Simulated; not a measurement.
# Se4Cr3, a composed functional: a self-consistent calculation at fixed positions

Program: an electronic-structure code (development build), plane waves with its own PAW datasets. The cell is strained, with displaced atoms. It was generated, and needn't be a real material.

## Input

Lengths are in Å, energies in eV and positions fractional. Keys for the starting density, mixing and convergence are left out.

```yaml
crystal:
  lattice:
    - [-0.046005, 3.677022, 0.079769]
    - [6.350353, -0.080318, -0.010271]
    - [-3.016286, 1.746865, -5.96129]
  atoms:
    - { symbol: Se, position: [0.915621, 0.478666, 0.308189] }
    - { symbol: Se, position: [0.175811, 0.516578, 0.742529] }
    - { symbol: Cr, position: [0.227902, 0.821084, 0.530951] }
    - { symbol: Cr, position: [0.743667, 0.213162, 0.473901] }
    - { symbol: Se, position: [0.428913, 0.909888, 0.230479] }
    - { symbol: Se, position: [0.583281, 0.070453, 0.772431] }
    - { symbol: Cr, position: [0.519907, 0.533252, 0.992534] }
kpoints:
  mp_grid: { grid: [5, 3, 3], shift: [0.5, 0.5, 0.0] }
magnetization:
  spin_polarized: false
scf:
  occupations: { method: fermi_dirac }
  lower_state_search: "off"
hamiltonian:
  pseudopotentials: { kind: paw }
  xc:
    exchange: { pbe: { weight: 1.0, kappa: 0.639, mu: 0.1404 } }
    correlation: lyp
basis:
  ecutwfc: 420
```

## Result

- Free energy: -31754.4954 eV per cell, -4536.3565 eV per atom (its zero depends on the PAW datasets)
- Energy extrapolated to zero smearing: -31754.2950 eV per cell
- Valence electrons: 106
- k-points at the start of the run: 23
- Spin: not polarised

Electrons near each atom are the smooth valence density's integral over a sphere (radii in Å: Se 1.40, Cr 1.40). The spheres may overlap, only waves up to 11 Å⁻¹ are summed, and the values aren't ionic charges.

| Atom | Electrons |
|---|---|
| Se 1 | 15.04 |
| Se 2 | 15.11 |
| Cr 3 | 13.36 |
| Cr 4 | 13.30 |
| Se 5 | 15.31 |
| Se 6 | 15.10 |
| Cr 7 | 13.49 |

Long-wave Fourier components of the smooth valence density, as its integral over the cell times exp(-iG·r), in electrons:

| h k l | d, Å | Re | Im |
|---|---|---|---|
| 0 0 1 | 6.002 | -14.0 | 1.86 |
| 0 1 0 | 5.684 | -7.22 | 2.78 |
| 0 1 -1 | 5.539 | -17.0 | 4.27 |
| 1 0 0 | 3.556 | -14.7 | -2.45 |
| 1 0 1 | 3.471 | -8.94 | -4.26 |
| 0 1 1 | 3.433 | -4.00 | 3.35 |
| 0 1 -2 | 3.338 | -13.4 | 7.85 |
| 1 -1 1 | 3.213 | 16.4 | 9.90 |
| 0 2 -1 | 3.173 | -1.43 | -11.9 |
| 1 1 0 | 3.147 | 2.56 | -0.21 |
| 0 0 2 | 3.001 | -13.1 | 7.01 |
| 1 -1 0 | 2.898 | -44.1 | 4.44 |
| 0 2 0 | 2.842 | 25.9 | 1.31 |
| 1 1 -1 | 2.812 | 25.1 | -4.95 |

This state isn't known to be the ground state.
